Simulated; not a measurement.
# GeAlBaH, r2SCAN: a self-consistent calculation at fixed positions

Program: an electronic-structure code (development build), plane waves with its own PAW datasets. The cell is a crystal's, with a point defect. It was generated, and needn't be a real material.

## Input

Lengths are in Å, energies in eV and positions fractional. Keys for the starting density, mixing and convergence are left out.

```yaml
crystal:
  lattice:
    - [2.180595, 3.766835, -0.006713]
    - [-2.162371, 3.756314, 0.056848]
    - [-0.076305, 0.03475, 5.226465]
  atoms:
    - { symbol: Ge, position: [0.975356, 0.015067, 0.958418] }
    - { symbol: Al, position: [0.654506, 0.64477, 0.567591] }
    - { symbol: Ba, position: [0.336245, 0.300401, 0.476357] }
    - { symbol: H, position: [0.648648, 0.6692, 0.855543] }
kpoints:
  mp_grid: { grid: [5, 5, 4], shift: [0.0, 0.5, 0.5] }
magnetization:
  spin_polarized: false
scf:
  occupations: { method: gaussian, width: 0.0602 }
  lower_state_search: "off"
hamiltonian:
  pseudopotentials: { kind: paw }
  xc: r2scan
basis:
  ecutwfc: 500
```

## Result

- Free energy: -10818.7369 eV per cell, -2704.6842 eV per atom (its zero depends on the PAW datasets)
- Energy extrapolated to zero smearing: -10818.7369 eV per cell
- Valence electrons: 28
- k-points at the start of the run: 50
- Spin: not polarised

Electrons near each atom are the smooth valence density's integral over a sphere (radii in Å: Ge 1.40, Al 1.40, Ba 1.40, H 0.66). The spheres may overlap, only waves up to 11 Å⁻¹ are summed, and the values aren't ionic charges.

| Atom | Electrons |
|---|---|
| Ge 1 | 12.57 |
| Al 2 | 2.67 |
| Ba 3 | 7.69 |
| H 4 | 0.65 |

Long-wave Fourier components of the smooth valence density, as the integral over the cell of the density times exp(-iG·r), in electrons:

| h k l | d, Å | Re | Im |
|---|---|---|---|
| 0 0 1 | 5.224 | 3.97 | 3.58 |
| 1 0 0 | 3.769 | 7.16 | -0.89 |
| 1 1 0 | 3.761 | 7.04 | 2.50 |
| 0 1 0 | 3.752 | 8.28 | -3.96 |
| 0 1 1 | 3.095 | 9.74 | 4.70 |
| 1 0 -1 | 3.084 | 12.7 | 2.05 |
| 1 1 1 | 3.072 | 12.6 | 0.62 |
| 1 1 -1 | 3.033 | 10.6 | -4.47 |
| 1 0 1 | 3.030 | 9.56 | 6.57 |
| 0 1 -1 | 3.002 | 11.2 | 0.01 |
| 0 0 2 | 2.612 | 10.1 | 5.60 |
| 0 1 2 | 2.177 | 6.62 | 1.27 |
| 2 1 0 | 2.176 | 9.39 | 1.98 |
| 1 -1 0 | 2.171 | 9.32 | 1.70 |

This state isn't known to be the ground state.
